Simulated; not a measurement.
# Mn24Ti12, a composed functional: a self-consistent calculation at fixed positions

Program: an electronic-structure code (development build), plane waves with its own PAW datasets. The cell is a slab in vacuum. It was generated, and needn't be a real material.

## Input

Lengths are in Å, energies in eV and positions fractional. Keys for the starting density, mixing and convergence are left out.

```yaml
crystal:
  lattice:
    - [4.980031, 0.0, 0.0]
    - [0.027705, 8.155441, 0.0]
    - [0.0, 0.0, 28.279056]
  atoms:
    - { symbol: Mn, position: [0.253747, 0.006212, 0.3469487] }
    - { symbol: Mn, position: [0.759235, 0.980258, 0.5067177] }
    - { symbol: Mn, position: [0.228193, 0.990653, 0.64933886] }
    - { symbol: Mn, position: [0.25871, 0.492935, 0.35141173] }
    - { symbol: Mn, position: [0.742306, 0.489429, 0.50314082] }
    - { symbol: Mn, position: [0.242897, 0.47712, 0.65550229] }
    - { symbol: Mn, position: [0.966383, 0.245681, 0.32803351] }
    - { symbol: Mn, position: [0.493892, 0.252665, 0.47882849] }
    - { symbol: Mn, position: [0.968597, 0.251346, 0.62292686] }
    - { symbol: Mn, position: [0.032823, 0.749659, 0.37585302] }
    - { symbol: Mn, position: [0.482137, 0.756584, 0.52757054] }
    - { symbol: Mn, position: [0.983987, 0.73782, 0.67664115] }
    - { symbol: Mn, position: [0.256899, 0.255616, 0.40273042] }
    - { symbol: Mn, position: [0.744436, 0.267894, 0.55272852] }
    - { symbol: Mn, position: [0.254835, 0.23936, 0.6994242] }
    - { symbol: Mn, position: [0.510158, 0.743591, 0.37906039] }
    - { symbol: Mn, position: [0.031365, 0.732596, 0.52776976] }
    - { symbol: Mn, position: [0.475453, 0.751698, 0.67902684] }
    - { symbol: Mn, position: [0.524462, 0.241551, 0.33256515] }
    - { symbol: Mn, position: [0.030426, 0.233101, 0.47851767] }
    - { symbol: Mn, position: [0.519669, 0.229172, 0.62645] }
    - { symbol: Mn, position: [0.281829, 0.73108, 0.30057581] }
    - { symbol: Mn, position: [0.754316, 0.738703, 0.45292818] }
    - { symbol: Mn, position: [0.265982, 0.756698, 0.5953369] }
    - { symbol: Ti, position: [0.701368, 0.079445, 0.40132513] }
    - { symbol: Ti, position: [0.227121, 0.049142, 0.55198372] }
    - { symbol: Ti, position: [0.780685, 0.03922, 0.69849257] }
    - { symbol: Ti, position: [0.727305, 0.575797, 0.30231423] }
    - { symbol: Ti, position: [0.211692, 0.583963, 0.4528885] }
    - { symbol: Ti, position: [0.754643, 0.553314, 0.60822836] }
    - { symbol: Ti, position: [0.768137, 0.412062, 0.40183351] }
    - { symbol: Ti, position: [0.251209, 0.417322, 0.54723963] }
    - { symbol: Ti, position: [0.7375, 0.423035, 0.69908031] }
    - { symbol: Ti, position: [0.73779, 0.921478, 0.30228199] }
    - { symbol: Ti, position: [0.237771, 0.936112, 0.45241732] }
    - { symbol: Ti, position: [0.772086, 0.926157, 0.60129863] }
kpoints:
  mp_grid: { grid: [4, 3, 1], shift: [0.5, 0.5, 0.0] }
magnetization:
  spin_polarized: false
scf:
  occupations: { method: fermi_dirac }
  lower_state_search: "off"
hamiltonian:
  pseudopotentials: { kind: paw }
  xc: { exchange: r2scan, correlation: pbe }
efield:
  axis: 3
  dipole_correction: true
basis:
  ecutwfc: 500
```

## Result

- Free energy: -123706.4000 eV per cell, -3436.2889 eV per atom (its zero depends on the PAW datasets)
- Energy extrapolated to zero smearing: -123705.5368 eV per cell
- Valence electrons: 504
- k-points at the start of the run: 6
- Spin: not polarised

Electrons near each atom are the smooth valence density's integral over a sphere (radii in Å: Mn 1.40, Ti 1.40). The spheres may overlap, only waves up to 11 Å⁻¹ are summed, and the values aren't ionic charges.

| Atom | Electrons |
|---|---|
| Mn 1 | 14.66 |
| Mn 2 | 14.74 |
| Mn 3 | 14.80 |
| Mn 4 | 14.74 |
| Mn 5 | 14.83 |
| Mn 6 | 14.68 |
| Mn 7 | 14.66 |
| Mn 8 | 14.88 |
| Mn 9 | 14.96 |
| Mn 10 | 14.75 |
| Mn 11 | 15.04 |
| Mn 12 | 14.56 |
| Mn 13 | 14.89 |
| Mn 14 | 15.00 |
| Mn 15 | 14.51 |
| Mn 16 | 14.76 |
| Mn 17 | 15.03 |
| Mn 18 | 14.47 |
| Mn 19 | 14.88 |
| Mn 20 | 14.83 |
| Mn 21 | 14.88 |
| Mn 22 | 14.52 |
| Mn 23 | 14.78 |
| Mn 24 | 14.95 |
| Ti 25 | 10.82 |
| Ti 26 | 10.82 |
| Ti 27 | 10.61 |
| Ti 28 | 10.63 |
| Ti 29 | 10.82 |
| Ti 30 | 10.72 |
| Ti 31 | 10.77 |
| Ti 32 | 10.78 |
| Ti 33 | 10.61 |
| Ti 34 | 10.57 |
| Ti 35 | 10.72 |
| Ti 36 | 10.79 |

Long-wave Fourier components of the smooth valence density, as its integral over the cell times exp(-iG·r), in electrons:

| h k l | d, Å | Re | Im |
|---|---|---|---|
| 0 0 1 | 28.279 | -355 | 4.75 |
| 0 0 2 | 14.139 | 58.6 | -3.66 |
| 0 0 3 | 9.426 | 110 | 0.00 |
| 0 1 0 | 8.155 | 0.59 | -0.49 |
| 0 1 1 | 7.836 | 10.5 | 4.39 |
| 0 1 -1 | 7.836 | -11.5 | -0.91 |
| 0 0 4 | 7.070 | -58.7 | -1.53 |
| 0 1 2 | 7.065 | -2.77 | -5.60 |
| 0 1 -2 | 7.065 | 2.60 | 1.76 |
| 0 1 3 | 6.168 | -9.87 | 0.29 |
| 0 1 -3 | 6.168 | 12.2 | -6.67 |
| 0 0 5 | 5.656 | -66.4 | 8.83 |
| 0 1 4 | 5.342 | 5.04 | 6.40 |
| 0 1 -4 | 5.342 | -9.62 | 12.3 |

This state isn't known to be the ground state.
